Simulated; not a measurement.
# Lu2N2O6, r2SCAN: a self-consistent calculation at fixed positions

Program: an electronic-structure code (development build), plane waves with its own PAW datasets. The cell is a slab in vacuum. It was generated, and needn't be a real material.

## Input

Lengths are in Å, energies in eV and positions fractional. Keys for the starting density, mixing and convergence are left out.

```yaml
crystal:
  lattice:
    - [3.998506, 0.0, 0.0]
    - [0.770265, 3.941899, 0.0]
    - [0.0, 0.0, 23.69617903]
  atoms:
    - { symbol: Lu, position: [0.539877, 0.565992, 0.38691852] }
    - { symbol: Lu, position: [0.756406, 0.676401, 0.54789012] }
    - { symbol: "N", position: [0.209615, 0.163227, 0.47869772] }
    - { symbol: "N", position: [0.432378, 0.339687, 0.64129238] }
    - { symbol: O, position: [0.964064, 0.960141, 0.35870762] }
    - { symbol: O, position: [0.135228, 0.061769, 0.5155736] }
    - { symbol: O, position: [0.473039, 0.036514, 0.45644827] }
    - { symbol: O, position: [0.634767, 0.181923, 0.61919469] }
    - { symbol: O, position: [0.087879, 0.43711, 0.4555353] }
    - { symbol: O, position: [0.247624, 0.619416, 0.61818736] }
kpoints:
  mp_grid: { grid: [5, 5, 1], shift: [0.5, 0.5, 0.0] }
magnetization:
  spin_polarized: false
scf:
  occupations: { method: fermi_dirac }
  lower_state_search: "off"
hamiltonian:
  pseudopotentials: { kind: paw }
  xc: r2scan
efield:
  axis: 3
  dipole_correction: true
  amplitude: -0.233
basis:
  ecutwfc: 500
```

## Result

- Free energy: -33656.8878 eV per cell, -3365.6888 eV per atom (its zero depends on the PAW datasets)
- Energy extrapolated to zero smearing: -33656.8576 eV per cell
- Valence electrons: 96
- k-points at the start of the run: 13
- Spin: not polarised

Electrons near each atom are the smooth valence density's integral over a sphere (radii in Å: Lu 1.40, N 1.02, O 0.95). The spheres may overlap, only waves up to 11 Å⁻¹ are summed, and the values aren't ionic charges.

| Atom | Electrons |
|---|---|
| Lu 1 | 22.46 |
| Lu 2 | 22.63 |
| N 3 | 8.17 |
| N 4 | 6.61 |
| O 5 | 5.48 |
| O 6 | 6.67 |
| O 7 | 6.21 |
| O 8 | 6.44 |
| O 9 | 6.10 |
| O 10 | 5.86 |

Long-wave Fourier components of the smooth valence density, as its integral over the cell times exp(-iG·r), in electrons:

| h k l | d, Å | Re | Im |
|---|---|---|---|
| 0 0 1 | 23.696 | -80.4 | -4.80 |
| 0 0 2 | 11.848 | 42.5 | 5.85 |
| 0 0 3 | 7.899 | -3.04 | -1.66 |
| 0 0 4 | 5.924 | -19.4 | -6.19 |
| 0 0 5 | 4.739 | 19.1 | 14.1 |
| 0 0 6 | 3.949 | -4.37 | -18.3 |
| 0 1 0 | 3.942 | -18.0 | 14.3 |
| 1 0 0 | 3.924 | -15.8 | 11.7 |
| 0 1 1 | 3.889 | 17.3 | -10.2 |
| 0 1 -1 | 3.889 | 11.0 | -15.2 |
| 1 0 1 | 3.872 | 10.6 | -6.47 |
| 1 0 -1 | 3.872 | 11.7 | -14.3 |
| 0 1 2 | 3.740 | -5.34 | 4.03 |
| 0 1 -2 | 3.740 | -2.80 | 12.6 |

This state isn't known to be the ground state.
